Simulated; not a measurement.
# Cr2F7Sr2, PBE: a self-consistent calculation at fixed positions

Program: an electronic-structure code (development build), plane waves with its own PAW datasets. The cell is a crystal's, with a point defect. It was generated, and needn't be a real material.

## Input

Lengths are in Å, energies in eV and positions fractional. Keys for the starting density, mixing and convergence are left out.

```yaml
crystal:
  lattice:
    - [0.079696, 5.75897, 0.051771]
    - [5.692448, 0.079696, -0.035682]
    - [2.920415, 2.869505, -5.511999]
  atoms:
    - { symbol: Cr, position: [0.503472, 0.006568, 0.009528] }
    - { symbol: Cr, position: [0.964629, 0.519273, 0.013503] }
    - { symbol: F, position: [0.781209, 0.333726, 0.734163] }
    - { symbol: F, position: [0.310523, 0.47047, 0.740977] }
    - { symbol: F, position: [0.44122, 0.945539, 0.773796] }
    - { symbol: F, position: [0.937754, 0.793732, 0.771606] }
    - { symbol: F, position: [0.694994, 0.543122, 0.269039] }
    - { symbol: F, position: [0.078038, 0.187212, 0.249174] }
    - { symbol: F, position: [0.567146, 0.040145, 0.245922] }
    - { symbol: Sr, position: [0.219134, 0.247909, 0.510933] }
    - { symbol: Sr, position: [0.736043, 0.75238, 0.500346] }
kpoints:
  mp_grid: { grid: [4, 4, 3], shift: [0.0, 0.5, 0.5] }
magnetization:
  spin_polarized: false
scf:
  occupations: { method: fermi_dirac }
  lower_state_search: "off"
hamiltonian:
  pseudopotentials: { kind: paw }
  xc: pbe
basis:
  ecutwfc: 420
```

## Result

- Free energy: -19508.1026 eV per cell, -1773.4639 eV per atom (its zero depends on the PAW datasets)
- Energy extrapolated to zero smearing: -19507.6466 eV per cell
- Valence electrons: 97
- k-points at the start of the run: 24
- Spin: not polarised

Electrons near each atom are the smooth valence density's integral over a sphere (radii in Å: Cr 1.40, F 0.96, Sr 1.40). The spheres may overlap, only waves up to 11 Å⁻¹ are summed, and the values aren't ionic charges.

| Atom | Electrons |
|---|---|
| Cr 1 | 13.31 |
| Cr 2 | 13.74 |
| F 3 | 6.73 |
| F 4 | 6.69 |
| F 5 | 6.71 |
| F 6 | 6.77 |
| F 7 | 6.74 |
| F 8 | 6.69 |
| F 9 | 6.74 |
| Sr 10 | 8.00 |
| Sr 11 | 8.10 |

Long-wave Fourier components of the smooth valence density, as its integral over the cell times exp(-iG·r), in electrons:

| h k l | d, Å | Re | Im |
|---|---|---|---|
| 0 0 1 | 5.519 | 9.47 | 5.22 |
| 1 0 0 | 5.143 | -3.15 | 9.08 |
| 0 1 1 | 5.085 | -4.16 | -1.69 |
| 1 0 1 | 5.066 | 4.91 | 2.54 |
| 0 1 0 | 5.032 | 0.98 | -3.25 |
| 1 1 1 | 4.105 | -23.4 | 9.02 |
| 1 -1 0 | 3.991 | -11.6 | -3.96 |
| 1 1 0 | 3.300 | -33.9 | -5.90 |
| 1 1 2 | 3.288 | -24.7 | 3.54 |
| 1 -1 -1 | 3.268 | -31.0 | -0.26 |
| 1 -1 1 | 3.201 | -28.1 | -9.80 |
| 1 0 -1 | 3.126 | -5.62 | 0.51 |
| 0 1 2 | 3.108 | -4.29 | 6.82 |
| 1 0 2 | 3.075 | 2.25 | -3.55 |

This state isn't known to be the ground state.
